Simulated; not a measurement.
# TlBiN3O6, BLYP: a self-consistent calculation at fixed positions

Program: an electronic-structure code (development build), plane waves with its own PAW datasets. The cell is a known structure type with other elements put in, then strained and with its atoms displaced. It was generated, and needn't be a real material.

## Input

Lengths are in Å, energies in eV and positions fractional. Keys for the starting density, mixing and convergence are left out.

```yaml
crystal:
  lattice:
    - [5.335769, -0.016531, -0.11294]
    - [-0.016531, 5.16446, -0.041453]
    - [-0.11294, -0.041453, 5.405887]
  atoms:
    - { symbol: Tl, position: [0.981702, 0.985345, 0.011976] }
    - { symbol: Bi, position: [0.503869, 0.496729, 0.500611] }
    - { symbol: "N", position: [0.016417, 0.510965, 0.504763] }
    - { symbol: "N", position: [0.488955, 0.994198, 0.498413] }
    - { symbol: "N", position: [0.498001, 0.496798, 0.013546] }
    - { symbol: O, position: [0.003659, 0.235025, 0.519992] }
    - { symbol: O, position: [0.991913, 0.735958, 0.498333] }
    - { symbol: O, position: [0.492687, 0.001747, 0.243642] }
    - { symbol: O, position: [0.501009, 0.014053, 0.7596] }
    - { symbol: O, position: [0.237553, 0.504377, 0.009037] }
    - { symbol: O, position: [0.765119, 0.511938, 0.994145] }
kpoints:
  mp_grid: { grid: [4, 4, 4], shift: [0.0, 0.5, 0.5] }
magnetization:
  spin_polarized: false
scf:
  occupations: { method: cold, width: 0.0119 }
  lower_state_search: "off"
hamiltonian:
  pseudopotentials: { kind: paw }
  xc: blyp
basis:
  ecutwfc: 420
```

## Result

- Free energy: -28444.7890 eV per cell, -2585.8899 eV per atom (its zero depends on the PAW datasets)
- Energy extrapolated to zero smearing: -28444.7889 eV per cell
- Valence electrons: 79
- k-points at the start of the run: 32
- Spin: not polarised

Electrons near each atom are the smooth valence density's integral over a sphere (radii in Å: Tl 1.40, Bi 1.40, N 1.02, O 0.95). The spheres may overlap, only waves up to 11 Å⁻¹ are summed, and the values aren't ionic charges.

| Atom | Electrons |
|---|---|
| Tl 1 | 11.12 |
| Bi 2 | 12.60 |
| N 3 | 5.83 |
| N 4 | 5.22 |
| N 5 | 5.11 |
| O 6 | 5.56 |
| O 7 | 6.06 |
| O 8 | 5.64 |
| O 9 | 5.59 |
| O 10 | 5.62 |
| O 11 | 5.57 |

Long-wave Fourier components of the smooth valence density, as its integral over the cell times exp(-iG·r), in electrons:

| h k l | d, Å | Re | Im |
|---|---|---|---|
| 0 0 1 | 5.402 | -5.03 | -0.51 |
| 1 0 0 | 5.332 | -4.94 | 0.56 |
| 0 1 0 | 5.164 | -5.55 | 0.97 |
| 1 0 -1 | 3.877 | 5.86 | 0.89 |
| 0 1 -1 | 3.763 | 3.85 | 1.25 |
| 1 -1 0 | 3.722 | 4.31 | -0.85 |
| 1 0 1 | 3.717 | 4.32 | 1.65 |
| 0 1 1 | 3.703 | 5.90 | 0.59 |
| 1 1 0 | 3.697 | 3.03 | 2.32 |
| 1 1 -1 | 3.110 | 6.70 | 2.38 |
| 1 -1 -1 | 3.091 | 7.30 | 1.07 |
| 1 -1 1 | 3.040 | 7.05 | -0.54 |
| 1 1 1 | 2.995 | 7.55 | 0.64 |
| 0 0 2 | 2.701 | 29.3 | -2.55 |

This state isn't known to be the ground state.
